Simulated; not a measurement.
# Co2Ag2O4, PBE +U with spin-orbit coupling: a self-consistent calculation at fixed positions

Program: an electronic-structure code (development build), plane waves with its own PAW datasets. The cell is a known structure type with other elements put in, at an estimated volume. It was generated, and needn't be a real material.

## Input

Lengths are in Å, energies in eV and positions fractional. Keys for the starting density, mixing and convergence are left out.

```yaml
crystal:
  lattice:
    - [2.92479252, -1.68862761, 6.09372885]
    - [-1.46239626, 2.53294638, 0.0]
    - [2.92479252, 1.68862761, -6.09372885]
  atoms:
    - { symbol: Co, position: [0.0, 0.0, 0.5], spin: 3, spin_axis: [0.41981, 0.24237, -0.87465] }
    - { symbol: Co, position: [0.5, 0.0, 0.0], spin: 3, spin_axis: [0.41981, 0.24237, -0.87465] }
    - { symbol: Ag, position: [0.0, 0.0, 0.0] }
    - { symbol: Ag, position: [0.5, 0.0, 0.5] }
    - { symbol: O, position: [0.231, 0.231, 0.8845] }
    - { symbol: O, position: [0.731, 0.231, 0.3845] }
    - { symbol: O, position: [0.269, 0.769, 0.6155] }
    - { symbol: O, position: [0.769, 0.769, 0.1155] }
kpoints:
  mp_grid: { grid: [4, 7, 4], shift: [0.0, 0.5, 0.5] }
magnetization:
  noncollinear: true
  spin_orbit: true
scf:
  occupations: { method: fermi_dirac }
hamiltonian:
  pseudopotentials: { kind: paw_fr }
  xc: pbe
  hubbard:
    projectors: all-electron-ortho-atomic
    sites: [{ species: Co, l: d, u_eff: 3.5 }]
basis:
  ecutwfc: 420
```

## Result

- Free energy: -27701.0034 eV per cell, -3462.6254 eV per atom (its zero depends on the PAW datasets)
- Energy extrapolated to zero smearing: -27701.0032 eV per cell
- Valence electrons: 96
- k-points at the start of the run: 56
- Spin: spinor wavefunctions, with every site's spin moment under 0.01 μB

Electrons near each atom are the smooth valence density's integral over a sphere (radii in Å: Co 1.39, Ag 1.40, O 0.95). The spheres may overlap, only waves up to 11 Å⁻¹ are summed, and the values aren't ionic charges.

| Atom | Electrons |
|---|---|
| Co 1 | 17.68 |
| Co 2 | 17.68 |
| Ag 3 | 18.09 |
| Ag 4 | 18.09 |
| O 5 | 5.68 |
| O 6 | 5.68 |
| O 7 | 5.68 |
| O 8 | 5.68 |

Eigenvalues of the Hubbard occupation matrices (spin and orbital together):

- Co 1 3d: 0.35 0.35 0.35 0.35 0.99 0.99 0.99 0.99 0.99 0.99
- Co 2 3d: 0.35 0.35 0.35 0.35 0.99 0.99 0.99 0.99 0.99 0.99

Long-wave Fourier components of the smooth valence density, as its integral over the cell times exp(-iG·r), in electrons:

| h k l | d, Å | Re | Im |
|---|---|---|---|
| 1 0 -1 | 6.094 | -9.88 | 0.00 |
| 2 0 -2 | 3.047 | 44.4 | 0.00 |
| 1 -1 -1 | 2.509 | 10.6 | 0.00 |
| 1 0 1 | 2.509 | 10.6 | 0.00 |
| 1 -1 1 | 2.509 | 10.6 | 0.00 |
| 0 1 0 | 2.441 | 45.1 | 0.00 |
| 0 0 2 | 2.441 | 45.1 | 0.00 |
| 2 -1 0 | 2.441 | 45.1 | 0.00 |
| 2 -1 -2 | 2.215 | 26.6 | 0.00 |
| 0 1 -2 | 2.215 | 26.6 | 0.00 |
| 2 0 0 | 2.215 | 26.6 | 0.00 |
| 1 1 -1 | 2.082 | -13.2 | 0.00 |
| 1 0 -3 | 2.082 | -13.2 | 0.00 |
| 3 -1 -1 | 2.082 | -13.2 | 0.00 |

This state isn't known to be the ground state.
